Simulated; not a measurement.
# CsTa3O10Ca2, a composed functional: a self-consistent calculation at fixed positions

Program: an electronic-structure code (development build), plane waves with its own PAW datasets. The cell is strained, with displaced atoms. It was generated, and needn't be a real material.

## Input

Lengths are in Å, energies in eV and positions fractional. Keys for the starting density, mixing and convergence are left out.

```yaml
crystal:
  lattice:
    - [3.98038906, 0.00058411, 0.01882065]
    - [0.00058411, 3.98899581, 0.00015537]
    - [0.07426123, 0.00061304, 15.67208228]
  atoms:
    - { symbol: Cs, position: [0.50448536, 0.5165703, 0.49452912] }
    - { symbol: Ta, position: [0.00968247, 0.01388205, 0.00138183] }
    - { symbol: Ta, position: [0.99920796, 0.9941538, 0.27991458] }
    - { symbol: Ta, position: [0.98780512, 0.98505369, 0.72746864] }
    - { symbol: O, position: [0.00482778, 0.50620656, 0.25169512] }
    - { symbol: O, position: [0.49306459, 0.01613276, 0.25218447] }
    - { symbol: O, position: [0.97399445, 0.48814568, 0.74222442] }
    - { symbol: O, position: [0.48569949, 0.9967337, 0.74892254] }
    - { symbol: O, position: [0.00424107, 0.00153137, 0.12298691] }
    - { symbol: O, position: [0.98778956, 0.00113165, 0.8761088] }
    - { symbol: O, position: [0.00590531, 0.00666514, 0.39189147] }
    - { symbol: O, position: [0.98971901, 0.00416234, 0.60765456] }
    - { symbol: Ca, position: [0.50783366, 0.51125894, 0.14961423] }
    - { symbol: Ca, position: [0.51009374, 0.47909, 0.8575977] }
    - { symbol: O, position: [0.9973632, 0.52135052, 0.99817412] }
    - { symbol: O, position: [0.50224407, 0.01020306, 0.00420335] }
kpoints:
  mp_grid: { grid: [5, 5, 2], shift: [0.5, 0.5, 0.5] }
magnetization:
  spin_polarized: false
scf:
  occupations: { method: fermi_dirac, width: 0.0568 }
  lower_state_search: "off"
hamiltonian:
  pseudopotentials: { kind: paw }
  xc: { exchange: { rpw86: 0.14, rpbe: 0.86 }, correlation: pbe }
basis:
  ecutwfc: 420
```

## Result

- Free energy: -44911.1880 eV per cell, -2806.9493 eV per atom (its zero depends on the PAW datasets)
- Energy extrapolated to zero smearing: -44911.1880 eV per cell
- Valence electrons: 128
- k-points at the start of the run: 25
- Spin: not polarised

Electrons near each atom are the smooth valence density's integral over a sphere (radii in Å: Cs 1.40, Ta 1.40, O 0.95, Ca 1.40). The spheres may overlap, only waves up to 11 Å⁻¹ are summed, and the values aren't ionic charges.

| Atom | Electrons |
|---|---|
| Cs 1 | 6.70 |
| Ta 2 | 12.03 |
| Ta 3 | 11.93 |
| Ta 4 | 11.72 |
| O 5 | 5.77 |
| O 6 | 5.77 |
| O 7 | 5.78 |
| O 8 | 5.78 |
| O 9 | 5.75 |
| O 10 | 5.73 |
| O 11 | 5.76 |
| O 12 | 5.65 |
| Ca 13 | 8.32 |
| Ca 14 | 8.30 |
| O 15 | 5.79 |
| O 16 | 5.80 |

Long-wave Fourier components of the smooth valence density, as its integral over the cell times exp(-iG·r), in electrons:

| h k l | d, Å | Re | Im |
|---|---|---|---|
| 0 0 1 | 15.672 | 22.3 | -0.61 |
| 0 0 2 | 7.836 | -16.2 | 0.89 |
| 0 0 3 | 5.224 | 8.53 | -0.74 |
| 0 1 0 | 3.989 | 27.7 | -0.26 |
| 1 0 0 | 3.980 | 27.5 | 1.63 |
| 0 0 4 | 3.918 | 25.0 | 0.36 |
| 1 0 1 | 3.866 | -1.13 | 0.40 |
| 0 1 1 | 3.866 | 1.94 | -0.82 |
| 0 1 -1 | 3.866 | 0.92 | -1.21 |
| 1 0 -1 | 3.849 | 3.08 | -0.51 |
| 1 0 2 | 3.562 | -4.90 | -0.91 |
| 0 1 2 | 3.555 | -3.71 | -0.10 |
| 0 1 -2 | 3.555 | -6.34 | -0.50 |
| 1 0 -2 | 3.535 | -5.03 | -0.95 |

This state isn't known to be the ground state.
